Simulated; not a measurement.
# Sr2Si2Br2, PBE: a self-consistent calculation at fixed positions

Program: an electronic-structure code (development build), plane waves with its own PAW datasets. The cell is a known structure type with other elements put in, at an estimated volume. It was generated, and needn't be a real material.

## Input

Lengths are in Å, energies in eV and positions fractional. Keys for the starting density, mixing and convergence are left out.

```yaml
crystal:
  lattice:
    - [4.472312, 0.0, 0.0]
    - [0.0, 4.472312, 0.0]
    - [0.0, 0.0, 7.664118]
  atoms:
    - { symbol: Sr, position: [0.0, 0.5, 0.155] }
    - { symbol: Sr, position: [0.5, 0.0, 0.845] }
    - { symbol: Si, position: [0.0, 0.0, 0.0] }
    - { symbol: Si, position: [0.5, 0.5, 0.0] }
    - { symbol: Br, position: [0.0, 0.5, 0.68] }
    - { symbol: Br, position: [0.5, 0.0, 0.32] }
kpoints:
  mp_grid: { grid: [4, 4, 3], shift: [0.5, 0.5, 0.5] }
magnetization:
  spin_polarized: false
scf:
  occupations: { method: fermi_dirac }
  lower_state_search: "off"
hamiltonian:
  pseudopotentials: { kind: paw }
  xc: pbe
basis:
  ecutwfc: 420
```

## Result

- Free energy: -13923.2107 eV per cell, -2320.5351 eV per atom (its zero depends on the PAW datasets)
- Energy extrapolated to zero smearing: -13923.1403 eV per cell
- Valence electrons: 42
- k-points at the start of the run: 6
- Spin: not polarised

Electrons near each atom are the smooth valence density's integral over a sphere (radii in Å: Sr 1.40, Si 1.40, Br 1.40). The spheres may overlap, only waves up to 11 Å⁻¹ are summed, and the values aren't ionic charges.

| Atom | Electrons |
|---|---|
| Sr 1 | 8.53 |
| Sr 2 | 8.53 |
| Si 3 | 3.47 |
| Si 4 | 3.47 |
| Br 5 | 6.00 |
| Br 6 | 6.00 |

Long-wave Fourier components of the smooth valence density, as its integral over the cell times exp(-iG·r), in electrons:

| h k l | d, Å | Re | Im |
|---|---|---|---|
| 0 0 1 | 7.664 | 11.2 | 0.00 |
| 0 1 1 | 3.863 | 0.00 | 2.42 |
| 0 1 -1 | 3.863 | 0.00 | -2.42 |
| 1 0 1 | 3.863 | 0.00 | -2.42 |
| 1 0 -1 | 3.863 | 0.00 | 2.42 |
| 0 0 2 | 3.832 | -5.53 | 0.00 |
| 1 1 0 | 3.162 | -13.7 | 0.00 |
| 1 -1 0 | 3.162 | -13.7 | 0.00 |
| 1 1 1 | 2.923 | -0.85 | 0.00 |
| 1 1 -1 | 2.923 | -0.85 | 0.00 |
| 1 -1 1 | 2.923 | -0.85 | 0.00 |
| 1 -1 -1 | 2.923 | -0.85 | 0.00 |
| 0 1 2 | 2.910 | 0.00 | 12.6 |
| 0 1 -2 | 2.910 | 0.00 | -12.6 |

This state isn't known to be the ground state.
